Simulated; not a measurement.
# Ba2Y2Ag2Te6, a composed functional: a self-consistent calculation at fixed positions

Program: an electronic-structure code (development build), plane waves with its own PAW datasets. The cell matches entry 1509226 of the Crystallography Open Database, at 1.040 times its volume per atom.

## Input

Lengths are in Å, energies in eV and positions fractional. Keys for the starting density, mixing and convergence are left out.

```yaml
crystal:
  lattice:
    - [4.536144, 0.0, 0.0]
    - [2.268072, -7.525624, 0.0]
    - [0.0, 0.0, -11.484986]
  atoms:
    - { symbol: Ba, position: [0.75483, 0.49034, 0.75] }
    - { symbol: Ba, position: [0.24517, 0.50966, 0.25] }
    - { symbol: "Y", position: [0.0, 0.0, 0.0] }
    - { symbol: "Y", position: [0.0, 0.0, 0.5] }
    - { symbol: Ag, position: [0.46833, 0.06334, 0.75] }
    - { symbol: Ag, position: [0.53167, 0.93666, 0.25] }
    - { symbol: Te, position: [0.36053, 0.27894, 0.94967] }
    - { symbol: Te, position: [0.63947, 0.72106, 0.44967] }
    - { symbol: Te, position: [0.63947, 0.72106, 0.05033] }
    - { symbol: Te, position: [0.36053, 0.27894, 0.55033] }
    - { symbol: Te, position: [0.07954, 0.84092, 0.75] }
    - { symbol: Te, position: [0.92046, 0.15908, 0.25] }
kpoints:
  mp_grid: { grid: [4, 3, 2], shift: [0.5, 0.0, 0.5] }
magnetization:
  spin_polarized: false
scf:
  occupations: { method: fermi_dirac, width: 0.0606 }
  lower_state_search: "off"
hamiltonian:
  pseudopotentials: { kind: paw }
  xc: { exchange: r2scan, correlation: pbe }
basis:
  ecutwfc: 500
```

## Result

- Free energy: -76838.6094 eV per cell, -6403.2175 eV per atom (its zero depends on the PAW datasets)
- Energy extrapolated to zero smearing: -76838.6094 eV per cell
- Valence electrons: 176
- k-points at the start of the run: 6
- Spin: not polarised

Electrons near each atom are the smooth valence density's integral over a sphere (radii in Å: Ba 1.40, Y 1.40, Ag 1.40, Te 1.40). The spheres may overlap, only waves up to 11 Å⁻¹ are summed, and the values aren't ionic charges.

| Atom | Electrons |
|---|---|
| Ba 1 | 7.32 |
| Ba 2 | 7.32 |
| Y 3 | 8.67 |
| Y 4 | 8.67 |
| Ag 5 | 18.07 |
| Ag 6 | 18.07 |
| Te 7 | 14.21 |
| Te 8 | 14.21 |
| Te 9 | 14.21 |
| Te 10 | 14.21 |
| Te 11 | 14.26 |
| Te 12 | 14.26 |

Long-wave Fourier components of the smooth valence density, as its integral over the cell times exp(-iG·r), in electrons:

| h k l | d, Å | Re | Im |
|---|---|---|---|
| 0 1 0 | 7.526 | 40.4 | 0.00 |
| 0 1 1 | 6.295 | 7.76 | 0.00 |
| 0 1 -1 | 6.295 | -7.76 | 0.00 |
| 0 0 2 | 5.742 | -13.8 | 0.00 |
| 0 1 2 | 4.565 | -23.2 | 0.00 |
| 0 1 -2 | 4.565 | -23.2 | 0.00 |
| 1 0 0 | 4.343 | -25.4 | 0.00 |
| 1 1 0 | 4.343 | -25.4 | 0.00 |
| 1 0 1 | 4.062 | 18.1 | 0.00 |
| 1 0 -1 | 4.062 | -18.1 | 0.00 |
| 1 1 1 | 4.062 | -18.1 | 0.00 |
| 1 1 -1 | 4.062 | 18.1 | 0.00 |
| 0 2 0 | 3.763 | -8.77 | 0.00 |
| 0 2 1 | 3.576 | -5.48 | 0.00 |

This state isn't known to be the ground state.
